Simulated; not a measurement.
# Li2Eu2, PBE +U: a self-consistent calculation at fixed positions

Program: an electronic-structure code (development build), plane waves with its own PAW datasets. The cell is a known structure type with other elements put in, at an estimated volume. It was generated, and needn't be a real material.

## Input

Lengths are in Å, energies in eV and positions fractional. Keys for the starting density, mixing and convergence are left out.

```yaml
crystal:
  lattice:
    - [0.0, 3.69579239, 3.69579239]
    - [3.69579239, 0.0, 3.69579239]
    - [3.69579239, 3.69579239, 0.0]
  atoms:
    - { symbol: Li, position: [0.0, 0.0, 0.0] }
    - { symbol: Li, position: [0.25, 0.25, 0.25] }
    - { symbol: Eu, position: [0.5, 0.5, 0.5], spin: 7.0 }
    - { symbol: Eu, position: [0.75, 0.75, 0.75], spin: 7.0 }
kpoints:
  mp_grid: { grid: [4, 4, 4], shift: [0.0, 0.0, 0.0] }
magnetization:
  spin_polarized: true
scf:
  occupations: { method: fermi_dirac }
hamiltonian:
  pseudopotentials: { kind: paw }
  xc: pbe
  hubbard:
    projectors: all-electron-ortho-atomic
    sites: [{ species: Eu, l: f, u_eff: 3.94 }]
basis:
  ecutwfc: 420
```

## Result

- Free energy: -17941.0184 eV per cell, -4485.2546 eV per atom (its zero depends on the PAW datasets)
- Energy extrapolated to zero smearing: -17940.9613 eV per cell
- Valence electrons: 40
- k-points at the start of the run: 8
- Spin: collinear
- Total spin moment of the cell: about 15.0 μB

Electrons near each atom are the smooth valence density's integral over a sphere (radii in Å: Li 1.40, Eu 1.40). The spheres may overlap, only waves up to 11 Å⁻¹ are summed, and the values aren't ionic charges. The spin moments are the program's own, from other spheres that don't overlap.

| Atom | Electrons | Spin moment, μB |
|---|---|---|
| Li 1 | 2.64 | 0.07 |
| Li 2 | 2.64 | 0.07 |
| Eu 3 | 14.96 | 7.05 |
| Eu 4 | 14.96 | 7.05 |

Long-wave Fourier components of the smooth valence density, as its integral over the cell times exp(-iG·r), in electrons:

| h k l | d, Å | Re | Im |
|---|---|---|---|
| 0 0 1 | 4.268 | -10.1 | 10.1 |
| 0 1 0 | 4.268 | -10.1 | 10.1 |
| 1 0 0 | 4.268 | -10.1 | 10.1 |
| 1 1 1 | 4.268 | -10.1 | -10.1 |
| 0 1 -1 | 2.613 | 20.5 | 0.00 |
| 1 0 -1 | 2.613 | 20.5 | 0.00 |
| 1 1 2 | 2.613 | 20.5 | 0.00 |
| 1 2 1 | 2.613 | 20.5 | 0.00 |
| 1 -1 0 | 2.613 | 20.5 | 0.00 |
| 2 1 1 | 2.613 | 20.5 | 0.00 |
| 0 1 2 | 2.229 | -5.57 | -5.57 |
| 0 2 1 | 2.229 | -5.57 | -5.57 |
| 1 0 2 | 2.229 | -5.57 | -5.57 |
| 1 1 -1 | 2.229 | -5.57 | 5.57 |

This state isn't known to be the ground state.
